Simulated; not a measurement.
# Br2O2Gd2, r2SCAN: a self-consistent calculation at fixed positions

Program: an electronic-structure code (development build), plane waves with its own PAW datasets. The cell is a known structure type with other elements put in, at an estimated volume. It was generated, and needn't be a real material.

## Input

Lengths are in Å, energies in eV and positions fractional. Keys for the starting density, mixing and convergence are left out.

```yaml
crystal:
  lattice:
    - [3.69602368, 0.0, 0.0]
    - [0.0, 4.11637443, 0.0]
    - [0.0, 0.0, 9.05658573]
  atoms:
    - { symbol: Br, position: [0.25, 0.25, 0.16758] }
    - { symbol: Br, position: [0.75, 0.75, 0.83242] }
    - { symbol: O, position: [0.75, 0.75, 0.4679] }
    - { symbol: O, position: [0.25, 0.25, 0.5321] }
    - { symbol: Gd, position: [0.75, 0.25, 0.39341] }
    - { symbol: Gd, position: [0.25, 0.75, 0.60659] }
kpoints:
  mp_grid: { grid: [5, 5, 2], shift: [0.5, 0.0, 0.0] }
magnetization:
  spin_polarized: false
scf:
  occupations: { method: fermi_dirac }
  lower_state_search: standard
hamiltonian:
  pseudopotentials: { kind: paw }
  xc: r2scan
basis:
  ecutwfc: 500
```

## Result

- Free energy: -25410.6335 eV per cell, -4235.1056 eV per atom (its zero depends on the PAW datasets)
- Energy extrapolated to zero smearing: -25410.5086 eV per cell
- Valence electrons: 62
- k-points at the start of the run: 26 (the crystal's symmetry wasn't imposed)
- Spin: not polarised

Electrons near each atom are the smooth valence density's integral over a sphere (radii in Å: Br 1.40, O 0.95, Gd 1.40). The spheres may overlap, only waves up to 11 Å⁻¹ are summed, and the values aren't ionic charges.

| Atom | Electrons |
|---|---|
| Br 1 | 6.17 |
| Br 2 | 6.17 |
| O 3 | 5.82 |
| O 4 | 5.82 |
| Gd 5 | 16.10 |
| Gd 6 | 16.10 |

Long-wave Fourier components of the smooth valence density, as the integral over the cell of the density times exp(-iG·r), in electrons:

| h k l | d, Å | Re | Im |
|---|---|---|---|
| 0 0 1 | 9.057 | -31.1 | 0.00 |
| 0 0 2 | 4.528 | 11.3 | 0.00 |
| 0 1 1 | 3.747 | -20.3 | 0.00 |
| 0 1 -1 | 3.747 | 20.3 | 0.00 |
| 1 0 1 | 3.422 | 10.0 | 0.00 |
| 1 0 -1 | 3.422 | -10.0 | 0.00 |
| 0 1 2 | 3.046 | 12.1 | 0.00 |
| 0 1 -2 | 3.046 | -12.1 | 0.00 |
| 0 0 3 | 3.019 | -4.49 | 0.00 |
| 1 0 2 | 2.863 | -27.6 | 0.00 |
| 1 0 -2 | 2.863 | 27.6 | 0.00 |
| 1 1 0 | 2.750 | 5.99 | 0.00 |
| 1 -1 0 | 2.750 | -6.00 | 0.00 |
| 1 1 1 | 2.631 | -8.49 | 0.00 |

This state isn't known to be the ground state. Spin polarisation was switched off, and a magnetic state may lie much lower.
